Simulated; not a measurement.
# C2H4Cl2F2, Hartree-Fock: a self-consistent calculation at fixed positions

Program: an electronic-structure code (development build), plane waves with its own PAW datasets. The cell is strained, with displaced atoms. It was generated, and needn't be a real material.

## Input

Lengths are in Å, energies in eV and positions fractional. Keys for the starting density, mixing and convergence are left out.

```yaml
crystal:
  lattice:
    - [6.731193, -0.009467, 0.016782]
    - [-0.005802, 4.097884, 0.024233]
    - [-1.548256, 0.030059, 4.660742]
  atoms:
    - { symbol: C, position: [0.194155, 0.860173, 0.330633] }
    - { symbol: C, position: [0.816145, 0.363245, 0.656016] }
    - { symbol: H, position: [0.138992, 0.622665, 0.313605] }
    - { symbol: H, position: [0.850609, 0.108197, 0.702599] }
    - { symbol: H, position: [0.273952, 0.892513, 0.583495] }
    - { symbol: H, position: [0.728016, 0.425149, 0.420139] }
    - { symbol: Cl, position: [0.363024, 0.011776, 0.162523] }
    - { symbol: Cl, position: [0.627012, 0.510413, 0.834944] }
    - { symbol: F, position: [0.008209, 0.030807, 0.272385] }
    - { symbol: F, position: [0.973432, 0.539493, 0.714722] }
kpoints:
  mp_grid: { grid: [2, 3, 3], shift: [0, 0, 0] }
magnetization:
  spin_polarized: false
scf:
  occupations: { method: fermi_dirac }
hamiltonian:
  pseudopotentials: { kind: paw }
  xc: hf
basis:
  ecutwfc: 420
```

## Result

The hybrid ran on the mesh above. Its free energy and density were then corrected to a 3×5×4 mesh, by adding the change that a PBE run showed between the two meshes.

- Free energy: -4281.5808 eV per cell, -428.1581 eV per atom (its zero depends on the PAW datasets)
- Valence electrons: 40
- k-points at the start of the run: 10
- Spin: not polarised

Electrons near each atom are the smooth valence density's integral over a sphere (radii in Å: C 1.06, H 0.66, Cl 1.28, F 0.96). The spheres may overlap, only waves up to 11 Å⁻¹ are summed, and the values aren't ionic charges.

| Atom | Electrons |
|---|---|
| C 1 | 4.73 |
| C 2 | 5.17 |
| H 3 | 0.97 |
| H 4 | 0.92 |
| H 5 | 0.79 |
| H 6 | 0.84 |
| Cl 7 | 6.44 |
| Cl 8 | 6.33 |
| F 9 | 6.93 |
| F 10 | 7.08 |

Long-wave Fourier components of the smooth valence density, as its integral over the cell times exp(-iG·r), in electrons:

| h k l | d, Å | Re | Im |
|---|---|---|---|
| 1 0 0 | 6.393 | 8.41 | 0.50 |
| 0 0 1 | 4.664 | -2.03 | -0.16 |
| 1 0 -1 | 4.497 | 5.77 | 0.00 |
| 0 1 0 | 4.098 | 0.00 | 0.50 |
| 1 1 0 | 3.451 | 4.64 | -10.2 |
| 1 -1 0 | 3.448 | -4.05 | -10.7 |
| 1 0 1 | 3.308 | -15.9 | -0.71 |
| 2 0 0 | 3.197 | 5.15 | 1.37 |
| 2 0 -1 | 3.133 | 0.48 | -0.66 |
| 0 1 1 | 3.097 | 1.25 | -17.9 |
| 0 1 -1 | 3.060 | 0.06 | 17.3 |
| 1 -1 -1 | 3.045 | 2.44 | 6.19 |
| 1 1 -1 | 3.013 | -2.02 | 6.47 |
| 1 1 1 | 2.585 | -2.06 | -6.99 |

This state isn't known to be the ground state.
